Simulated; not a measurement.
# Rb2V2F8, r2SCAN +U: a self-consistent calculation at fixed positions

Program: an electronic-structure code (development build), plane waves with its own PAW datasets. The cell is a known structure type with other elements put in, at an estimated volume. It was generated, and needn't be a real material.

## Input

Lengths are in Å, energies in eV and positions fractional. Keys for the starting density, mixing and convergence are left out.

```yaml
crystal:
  lattice:
    - [3.66296023, 0.0, 0.0]
    - [0.0, 7.32592047, 0.0]
    - [0.0, 0.0, 6.31361595]
  atoms:
    - { symbol: Rb, position: [0.5, 0.25, 0.5] }
    - { symbol: Rb, position: [0.5, 0.75, 0.5] }
    - { symbol: V, position: [0.0, 0.0, 0.0], spin: 2.0 }
    - { symbol: V, position: [0.0, 0.5, 0.0], spin: -2.0 }
    - { symbol: F, position: [0.5, 0.0, 0.0] }
    - { symbol: F, position: [0.5, 0.5, 0.0] }
    - { symbol: F, position: [0.0, 0.25, 0.0] }
    - { symbol: F, position: [0.0, 0.75, 0.0] }
    - { symbol: F, position: [0.0, 0.0, 0.277] }
    - { symbol: F, position: [0.0, 0.5, 0.277] }
    - { symbol: F, position: [0.0, 0.0, 0.723] }
    - { symbol: F, position: [0.0, 0.5, 0.723] }
kpoints:
  mp_grid: { grid: [5, 3, 3], shift: [0.0, 0.0, 0.0] }
magnetization:
  spin_polarized: true
scf:
  occupations: { method: fermi_dirac }
hamiltonian:
  pseudopotentials: { kind: paw }
  xc: r2scan
  hubbard:
    projectors: all-electron-ortho-atomic
    sites: [{ species: V, l: d, u_eff: 1.13 }]
basis:
  ecutwfc: 500
```

## Result

- Free energy: -18880.3784 eV per cell, -1573.3649 eV per atom (its zero depends on the PAW datasets)
- Energy extrapolated to zero smearing: -18880.3776 eV per cell
- Valence electrons: 100
- k-points at the start of the run: 23 (the crystal's symmetry wasn't imposed)
- Spin: collinear
- Total spin moment of the cell: about 0.0 μB

Electrons near each atom are the smooth valence density's integral over a sphere (radii in Å: Rb 1.40, V 1.40, F 0.96). The spheres may overlap, only waves up to 11 Å⁻¹ are summed, and the values aren't ionic charges. The spin moments are the program's own, from other spheres that don't overlap.

| Atom | Electrons | Spin moment, μB |
|---|---|---|
| Rb 1 | 7.45 | 0.00 |
| Rb 2 | 7.45 | 0.00 |
| V 3 | 14.69 | 1.38 |
| V 4 | 14.69 | -1.38 |
| F 5 | 6.89 | 0.03 |
| F 6 | 6.89 | -0.03 |
| F 7 | 6.89 | 0.00 |
| F 8 | 6.89 | 0.00 |
| F 9 | 6.83 | 0.01 |
| F 10 | 6.83 | -0.01 |
| F 11 | 6.83 | 0.01 |
| F 12 | 6.83 | -0.01 |

Long-wave Fourier components of the smooth valence density, as its integral over the cell times exp(-iG·r), in electrons:

| h k l | d, Å | Re | Im |
|---|---|---|---|
| 0 0 1 | 6.314 | 30.5 | 0.00 |
| 0 2 0 | 3.663 | 32.3 | 0.00 |
| 1 0 0 | 3.663 | 32.4 | 0.00 |
| 0 2 1 | 3.168 | 22.0 | 0.00 |
| 0 2 -1 | 3.168 | 22.0 | 0.00 |
| 1 0 1 | 3.168 | 22.1 | 0.00 |
| 1 0 -1 | 3.168 | 22.1 | 0.00 |
| 0 0 2 | 3.157 | 27.2 | 0.00 |
| 1 2 0 | 2.590 | 21.7 | 0.00 |
| 1 -2 0 | 2.590 | 21.4 | 0.00 |
| 1 2 1 | 2.396 | -14.2 | 0.00 |
| 1 2 -1 | 2.396 | -14.2 | 0.00 |
| 1 -2 1 | 2.396 | -14.4 | 0.00 |
| 1 -2 -1 | 2.396 | -14.4 | 0.00 |

This state isn't known to be the ground state.
